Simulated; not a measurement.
# Rb3Cl6Sc, HSE06: a self-consistent calculation at fixed positions

Program: an electronic-structure code (development build), plane waves with its own PAW datasets. The cell is strained, with displaced atoms. It was generated, and needn't be a real material.

## Input

Lengths are in Å, energies in eV and positions fractional. Keys for the starting density, mixing and convergence are left out.

```yaml
crystal:
  lattice:
    - [0.145987, 5.17943, 5.250674]
    - [5.388926, 0.072478, 5.324183]
    - [5.46264, 5.326653, -0.001236]
  atoms:
    - { symbol: Rb, position: [0.237816, 0.294955, 0.215107] }
    - { symbol: Rb, position: [0.72229, 0.76942, 0.772503] }
    - { symbol: Rb, position: [0.490486, 0.530038, 0.489383] }
    - { symbol: Cl, position: [0.217983, 0.777882, 0.759884] }
    - { symbol: Cl, position: [0.766343, 0.231231, 0.751898] }
    - { symbol: Cl, position: [0.789701, 0.24541, 0.199541] }
    - { symbol: Cl, position: [0.237871, 0.746573, 0.255692] }
    - { symbol: Cl, position: [0.738735, 0.77644, 0.239129] }
    - { symbol: Cl, position: [0.236636, 0.247259, 0.761389] }
    - { symbol: Sc, position: [0.029649, 0.98305, 0.025091] }
kpoints:
  mp_grid: { grid: [2, 2, 2], shift: [0, 0, 0] }
magnetization:
  spin_polarized: false
scf:
  occupations: { method: fermi_dirac }
hamiltonian:
  pseudopotentials: { kind: paw }
  xc: hse06
total_charge: -1
basis:
  ecutwfc: 420
```

## Result

The hybrid ran on the mesh above. Its free energy and density were then corrected to a 3×3×3 mesh, by adding the change that a PBE run showed between the two meshes.

- Free energy: -18438.6131 eV per cell, -1843.8613 eV per atom (its zero depends on the PAW datasets)
- Valence electrons: 81
- k-points at the start of the run: 8
- Spin: not polarised

Electrons near each atom are the smooth valence density's integral over a sphere (radii in Å: Rb 1.40, Cl 1.28, Sc 1.40). The spheres may overlap, only waves up to 11 Å⁻¹ are summed, and the values aren't ionic charges.

| Atom | Electrons |
|---|---|
| Rb 1 | 7.45 |
| Rb 2 | 7.45 |
| Rb 3 | 7.72 |
| Cl 4 | 6.31 |
| Cl 5 | 6.28 |
| Cl 6 | 6.33 |
| Cl 7 | 6.40 |
| Cl 8 | 6.32 |
| Cl 9 | 6.31 |
| Sc 10 | 9.78 |

Long-wave Fourier components of the smooth valence density, as its integral over the cell times exp(-iG·r), in electrons:

| h k l | d, Å | Re | Im |
|---|---|---|---|
| 0 0 1 | 6.188 | 7.48 | -1.41 |
| 1 1 1 | 6.184 | 2.55 | -1.55 |
| 0 1 0 | 6.073 | 3.91 | 2.35 |
| 1 0 0 | 5.961 | 5.03 | -2.20 |
| 0 1 1 | 5.349 | 14.5 | -0.04 |
| 1 1 0 | 5.287 | 13.7 | -1.05 |
| 1 0 1 | 5.213 | 13.4 | -1.81 |
| 1 1 2 | 3.814 | 13.8 | -4.42 |
| 1 2 1 | 3.787 | 13.8 | -2.83 |
| 0 1 -1 | 3.740 | 12.9 | -3.82 |
| 1 0 -1 | 3.734 | 14.5 | 1.28 |
| 2 1 1 | 3.685 | 13.1 | -3.02 |
| 1 -1 0 | 3.658 | 13.1 | 4.15 |
| 1 2 2 | 3.261 | 0.63 | -1.65 |

This state isn't known to be the ground state.
